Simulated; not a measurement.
# Ir2H8Os4, PBEsol: a self-consistent calculation at fixed positions

Program: an electronic-structure code (development build), plane waves with its own PAW datasets. The cell is a known structure type with other elements put in, at an estimated volume. It was generated, and needn't be a real material.

## Input

Lengths are in Å, energies in eV and positions fractional. Keys for the starting density, mixing and convergence are left out.

```yaml
crystal:
  lattice:
    - [4.752793, 0.0, 0.0]
    - [0.0, 4.752793, 0.0]
    - [0.0, 0.0, 6.928948]
  atoms:
    - { symbol: Ir, position: [0.0, 0.0, 0.0] }
    - { symbol: Ir, position: [0.5, 0.5, 0.5] }
    - { symbol: H, position: [0.2023, 0.2023, 0.0] }
    - { symbol: H, position: [0.2977, 0.7023, 0.5] }
    - { symbol: H, position: [0.7977, 0.7977, 0.0] }
    - { symbol: H, position: [0.7023, 0.2977, 0.5] }
    - { symbol: H, position: [0.0, 0.0, 0.1971] }
    - { symbol: H, position: [0.5, 0.5, 0.6971] }
    - { symbol: H, position: [0.5, 0.5, 0.3029] }
    - { symbol: H, position: [0.0, 0.0, 0.8029] }
    - { symbol: Os, position: [0.0, 0.5, 0.25] }
    - { symbol: Os, position: [0.0, 0.5, 0.75] }
    - { symbol: Os, position: [0.5, 0.0, 0.25] }
    - { symbol: Os, position: [0.5, 0.0, 0.75] }
kpoints:
  mp_grid: { grid: [4, 4, 3], shift: [0.0, 0.0, 0.0] }
magnetization:
  spin_polarized: false
scf:
  occupations: { method: tetrahedron }
  lower_state_search: "off"
hamiltonian:
  pseudopotentials: { kind: paw }
  xc: pbesol
basis:
  ecutwfc: 420
```

## Result

- Free energy: -68701.4962 eV per cell, -4907.2497 eV per atom (its zero depends on the PAW datasets)
- Valence electrons: 106
- k-points at the start of the run: 12
- Spin: not polarised

Electrons near each atom are the smooth valence density's integral over a sphere (radii in Å: Ir 1.40, H 0.66, Os 1.40). The spheres may overlap, only waves up to 11 Å⁻¹ are summed, and the values aren't ionic charges.

| Atom | Electrons |
|---|---|
| Ir 1 | 17.27 |
| Ir 2 | 17.27 |
| H 3 | 0.92 |
| H 4 | 0.92 |
| H 5 | 0.92 |
| H 6 | 0.92 |
| H 7 | 0.91 |
| H 8 | 0.91 |
| H 9 | 0.91 |
| H 10 | 0.91 |
| Os 11 | 14.25 |
| Os 12 | 14.25 |
| Os 13 | 14.25 |
| Os 14 | 14.25 |

Long-wave Fourier components of the smooth valence density, as its integral over the cell times exp(-iG·r), in electrons:

| h k l | d, Å | Re | Im |
|---|---|---|---|
| 0 1 1 | 3.919 | 26.3 | 0.00 |
| 0 1 -1 | 3.919 | 26.3 | 0.00 |
| 1 0 1 | 3.919 | 26.3 | 0.00 |
| 1 0 -1 | 3.919 | 26.3 | 0.00 |
| 0 0 2 | 3.465 | -17.7 | 0.00 |
| 1 1 0 | 3.361 | -15.0 | 0.00 |
| 1 -1 0 | 3.361 | -15.0 | 0.00 |
| 1 1 1 | 3.024 | -2.21 | 0.00 |
| 1 1 -1 | 3.024 | -2.21 | 0.00 |
| 1 -1 1 | 3.024 | 2.21 | 0.00 |
| 1 -1 -1 | 3.024 | 2.21 | 0.00 |
| 1 1 2 | 2.412 | 41.6 | 0.00 |
| 1 1 -2 | 2.412 | 41.6 | 0.00 |
| 1 -1 2 | 2.412 | 41.6 | 0.00 |

This state isn't known to be the ground state.
